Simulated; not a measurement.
# Sn2Mn2S4Se, PBE: a self-consistent calculation at fixed positions

Program: an electronic-structure code (development build), plane waves with its own PAW datasets. The cell is a crystal's, with a point defect. It was generated, and needn't be a real material.

## Input

Lengths are in Å, energies in eV and positions fractional. Keys for the starting density, mixing and convergence are left out.

```yaml
crystal:
  lattice:
    - [-3.392353, -0.026661, 3.484615]
    - [3.387088, 0.065243, 3.479349]
    - [0.091903, 6.418851, 0.038582]
  atoms:
    - { symbol: Sn, position: [0.010297, 0.006857, 0.482334] }
    - { symbol: Sn, position: [0.485898, 0.496907, 0.997363] }
    - { symbol: Mn, position: [0.002712, 0.002704, 0.995485] }
    - { symbol: Mn, position: [0.494573, 0.51465, 0.479708] }
    - { symbol: S, position: [0.988464, 0.508063, 0.258014] }
    - { symbol: S, position: [0.488391, 0.002212, 0.748031] }
    - { symbol: S, position: [0.985212, 0.500236, 0.751822] }
    - { symbol: S, position: [0.47893, 0.013803, 0.254131] }
    - { symbol: Se, position: [0.172449, 0.202794, 0.23373] }
kpoints:
  mp_grid: { grid: [4, 4, 3], shift: [0.5, 0.0, 0.0] }
magnetization:
  spin_polarized: false
scf:
  occupations: { method: fermi_dirac }
  lower_state_search: "off"
hamiltonian:
  pseudopotentials: { kind: paw }
  xc: pbe
basis:
  ecutwfc: 420
```

## Result

- Free energy: -28902.5874 eV per cell, -3211.3986 eV per atom (its zero depends on the PAW datasets)
- Energy extrapolated to zero smearing: -28902.3787 eV per cell
- Valence electrons: 98
- k-points at the start of the run: 24
- Spin: not polarised

Electrons near each atom are the smooth valence density's integral over a sphere (radii in Å: Sn 1.40, Mn 1.40, S 1.32, Se 1.40). The spheres may overlap, only waves up to 11 Å⁻¹ are summed, and the values aren't ionic charges.

| Atom | Electrons |
|---|---|
| Sn 1 | 12.77 |
| Sn 2 | 12.21 |
| Mn 3 | 14.67 |
| Mn 4 | 14.02 |
| S 5 | 6.46 |
| S 6 | 5.18 |
| S 7 | 5.18 |
| S 8 | 6.42 |
| Se 9 | 18.22 |

Long-wave Fourier components of the smooth valence density, as its integral over the cell times exp(-iG·r), in electrons:

| h k l | d, Å | Re | Im |
|---|---|---|---|
| 0 0 1 | 6.417 | 1.30 | -16.7 |
| 1 0 0 | 4.861 | 6.41 | -14.5 |
| 0 1 0 | 4.853 | 4.02 | -12.9 |
| 0 1 1 | 3.924 | -7.44 | -5.39 |
| 1 0 -1 | 3.897 | 16.1 | 4.04 |
| 1 0 1 | 3.853 | -6.50 | -6.43 |
| 0 1 -1 | 3.819 | 16.2 | 0.71 |
| 1 1 0 | 3.482 | 19.4 | -10.2 |
| 1 -1 0 | 3.389 | 39.0 | 2.40 |
| 0 0 2 | 3.208 | 15.5 | 3.55 |
| 1 1 1 | 3.075 | -8.15 | 6.94 |
| 1 1 -1 | 3.046 | 7.33 | -4.63 |
| 1 -1 -1 | 3.032 | -0.23 | 12.3 |
| 1 -1 1 | 2.963 | 3.28 | -12.7 |

This state isn't known to be the ground state.
